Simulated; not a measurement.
# Ag3SeCd, PBE: a self-consistent calculation at fixed positions

Program: an electronic-structure code (development build), plane waves with its own PAW datasets. The cell is a known structure type with other elements put in, at an estimated volume. It was generated, and needn't be a real material.

## Input

Lengths are in Å, energies in eV and positions fractional. Keys for the starting density, mixing and convergence are left out.

```yaml
crystal:
  lattice:
    - [4.718472, 0.0, 0.0]
    - [0.0, 4.718472, 0.0]
    - [0.0, 0.0, 4.718472]
  atoms:
    - { symbol: Ag, position: [0.5, 0.5, 0.0] }
    - { symbol: Ag, position: [0.0, 0.5, 0.5] }
    - { symbol: Ag, position: [0.5, 0.0, 0.5] }
    - { symbol: Se, position: [0.5, 0.5, 0.5] }
    - { symbol: Cd, position: [0.0, 0.0, 0.0] }
kpoints:
  mp_grid: { grid: [4, 4, 4], shift: [0.5, 0.5, 0.5] }
magnetization:
  spin_polarized: false
scf:
  occupations: { method: fermi_dirac, width: 0.0148 }
  lower_state_search: "off"
hamiltonian:
  pseudopotentials: { kind: paw }
  xc: pbe
basis:
  ecutwfc: 420
```

## Result

- Free energy: -36492.5957 eV per cell, -7298.5191 eV per atom (its zero depends on the PAW datasets)
- Energy extrapolated to zero smearing: -36492.5921 eV per cell
- Valence electrons: 93
- k-points at the start of the run: 4
- Spin: not polarised

Electrons near each atom are the smooth valence density's integral over a sphere (radii in Å: Ag 1.40, Se 1.40, Cd 1.40). The spheres may overlap, only waves up to 11 Å⁻¹ are summed, and the values aren't ionic charges.

| Atom | Electrons |
|---|---|
| Ag 1 | 18.19 |
| Ag 2 | 18.19 |
| Ag 3 | 18.19 |
| Se 4 | 15.83 |
| Cd 5 | 18.65 |

Long-wave Fourier components of the smooth valence density, as its integral over the cell times exp(-iG·r), in electrons:

| h k l | d, Å | Re | Im |
|---|---|---|---|
| 0 0 1 | 4.718 | -12.5 | 0.00 |
| 0 1 0 | 4.718 | -12.5 | 0.00 |
| 1 0 0 | 4.718 | -12.5 | 0.00 |
| 0 1 1 | 3.337 | 12.4 | 0.00 |
| 0 1 -1 | 3.337 | 12.4 | 0.00 |
| 1 0 1 | 3.337 | 12.4 | 0.00 |
| 1 0 -1 | 3.337 | 12.4 | 0.00 |
| 1 1 0 | 3.337 | 12.4 | 0.00 |
| 1 -1 0 | 3.337 | 12.4 | 0.00 |
| 1 1 1 | 2.724 | 37.4 | 0.00 |
| 1 1 -1 | 2.724 | 37.4 | 0.00 |
| 1 -1 1 | 2.724 | 37.4 | 0.00 |
| 1 -1 -1 | 2.724 | 37.4 | 0.00 |
| 0 0 2 | 2.359 | 50.9 | 0.00 |

This state isn't known to be the ground state.
